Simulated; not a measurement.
# Rb2CrCl4, PBE: a self-consistent calculation at fixed positions

Program: an electronic-structure code (development build), plane waves with its own PAW datasets. The cell matches entry 1533153 of the Crystallography Open Database, at 0.985 times its volume per atom.

## Input

Lengths are in Å, energies in eV and positions fractional. Keys for the starting density, mixing and convergence are left out.

```yaml
crystal:
  lattice:
    - [0.0, 5.116756, 0.0]
    - [5.116756, 0.0, 0.0]
    - [2.558378, 2.558378, -7.845792]
  atoms:
    - { symbol: Rb, position: [0.362, 0.362, 0.276] }
    - { symbol: Rb, position: [0.638, 0.638, 0.724] }
    - { symbol: Cr, position: [0.0, 0.0, 0.0] }
    - { symbol: Cl, position: [0.6544, 0.1544, 0.6912] }
    - { symbol: Cl, position: [0.1544, 0.6544, 0.6912] }
    - { symbol: Cl, position: [0.3456, 0.8456, 0.3088] }
    - { symbol: Cl, position: [0.8456, 0.3456, 0.3088] }
kpoints:
  mp_grid: { grid: [4, 4, 3], shift: [0.5, 0.5, 0.5] }
magnetization:
  spin_polarized: false
scf:
  occupations: { method: fermi_dirac }
  lower_state_search: "off"
hamiltonian:
  pseudopotentials: { kind: paw }
  xc: pbe
basis:
  ecutwfc: 420
```

## Result

- Free energy: -14227.0591 eV per cell, -2032.4370 eV per atom (its zero depends on the PAW datasets)
- Energy extrapolated to zero smearing: -14226.7472 eV per cell
- Valence electrons: 60
- k-points at the start of the run: 16
- Spin: not polarised

Electrons near each atom are the smooth valence density's integral over a sphere (radii in Å: Rb 1.40, Cr 1.40, Cl 1.28). The spheres may overlap, only waves up to 11 Å⁻¹ are summed, and the values aren't ionic charges.

| Atom | Electrons |
|---|---|
| Rb 1 | 7.76 |
| Rb 2 | 7.76 |
| Cr 3 | 12.38 |
| Cl 4 | 6.24 |
| Cl 5 | 6.24 |
| Cl 6 | 6.24 |
| Cl 7 | 6.24 |

Long-wave Fourier components of the smooth valence density, as its integral over the cell times exp(-iG·r), in electrons:

| h k l | d, Å | Re | Im |
|---|---|---|---|
| 0 0 1 | 7.846 | 0.91 | 0.00 |
| 0 1 0 | 4.865 | 3.15 | 0.00 |
| 0 1 1 | 4.865 | 3.15 | 0.00 |
| 1 0 0 | 4.865 | 3.15 | 0.00 |
| 1 0 1 | 4.865 | 3.15 | 0.00 |
| 0 0 2 | 3.923 | -14.4 | 0.00 |
| 0 1 2 | 3.658 | 19.3 | 0.00 |
| 0 1 -1 | 3.658 | 19.3 | 0.00 |
| 1 0 2 | 3.658 | 19.3 | 0.00 |
| 1 0 -1 | 3.658 | 19.3 | 0.00 |
| 1 1 1 | 3.618 | 2.81 | 0.00 |
| 1 -1 0 | 3.618 | 2.81 | 0.00 |
| 1 1 0 | 3.286 | 13.9 | 0.00 |
| 1 1 2 | 3.286 | 13.9 | 0.00 |

This state isn't known to be the ground state.
